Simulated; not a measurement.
# Cs2Sm2Mn2Se6, PBE: a self-consistent calculation at fixed positions

Program: an electronic-structure code (development build), plane waves with its own PAW datasets. The cell matches entry 4327363 of the Crystallography Open Database, at 1.012 times its volume per atom.

## Input

Lengths are in Å, energies in eV and positions fractional. Keys for the starting density, mixing and convergence are left out.

```yaml
crystal:
  lattice:
    - [4.279068, 0.0, 0.0]
    - [2.139534, -7.889337, 0.0]
    - [0.0, 0.0, -11.268674]
  atoms:
    - { symbol: Cs, position: [0.73992, 0.52016, 0.75] }
    - { symbol: Cs, position: [0.26008, 0.47984, 0.25] }
    - { symbol: Sm, position: [0.0, 0.0, 0.0] }
    - { symbol: Sm, position: [0.0, 0.0, 0.5] }
    - { symbol: Mn, position: [0.46059, 0.07882, 0.75] }
    - { symbol: Mn, position: [0.53941, 0.92118, 0.25] }
    - { symbol: Se, position: [0.37968, 0.24064, 0.94265] }
    - { symbol: Se, position: [0.62032, 0.75936, 0.44265] }
    - { symbol: Se, position: [0.62032, 0.75936, 0.05735] }
    - { symbol: Se, position: [0.37968, 0.24064, 0.55735] }
    - { symbol: Se, position: [0.05425, 0.8915, 0.75] }
    - { symbol: Se, position: [0.94575, 0.1085, 0.25] }
kpoints:
  mp_grid: { grid: [4, 3, 2], shift: [0.5, 0.0, 0.0] }
magnetization:
  spin_polarized: false
scf:
  occupations: { method: fermi_dirac }
  lower_state_search: "off"
hamiltonian:
  pseudopotentials: { kind: paw }
  xc: pbe
basis:
  ecutwfc: 420
```

## Result

- Free energy: -68445.7269 eV per cell, -5703.8106 eV per atom (its zero depends on the PAW datasets)
- Energy extrapolated to zero smearing: -68444.7944 eV per cell
- Valence electrons: 176
- k-points at the start of the run: 12
- Spin: not polarised

Electrons near each atom are the smooth valence density's integral over a sphere (radii in Å: Cs 1.40, Sm 1.40, Mn 1.40, Se 1.40). The spheres may overlap, only waves up to 11 Å⁻¹ are summed, and the values aren't ionic charges.

| Atom | Electrons |
|---|---|
| Cs 1 | 6.70 |
| Cs 2 | 6.70 |
| Sm 3 | 13.64 |
| Sm 4 | 13.64 |
| Mn 5 | 14.21 |
| Mn 6 | 14.21 |
| Se 7 | 15.03 |
| Se 8 | 15.03 |
| Se 9 | 15.03 |
| Se 10 | 15.03 |
| Se 11 | 15.04 |
| Se 12 | 15.04 |

Long-wave Fourier components of the smooth valence density, as its integral over the cell times exp(-iG·r), in electrons:

| h k l | d, Å | Re | Im |
|---|---|---|---|
| 0 1 0 | 7.889 | 65.5 | 0.00 |
| 0 1 1 | 6.463 | 13.5 | 0.00 |
| 0 1 -1 | 6.463 | -13.5 | 0.00 |
| 0 0 2 | 5.634 | 1.16 | 0.00 |
| 0 1 2 | 4.585 | -6.32 | 0.00 |
| 0 1 -2 | 4.585 | -6.32 | 0.00 |
| 1 0 0 | 4.130 | -15.3 | 0.00 |
| 1 1 0 | 4.130 | -15.3 | 0.00 |
| 0 2 0 | 3.945 | -1.67 | 0.00 |
| 1 0 1 | 3.878 | 17.3 | 0.00 |
| 1 0 -1 | 3.878 | -17.3 | 0.00 |
| 1 1 1 | 3.878 | -17.3 | 0.00 |
| 1 1 -1 | 3.878 | 17.3 | 0.00 |
| 0 2 1 | 3.723 | -0.61 | 0.00 |

This state isn't known to be the ground state.
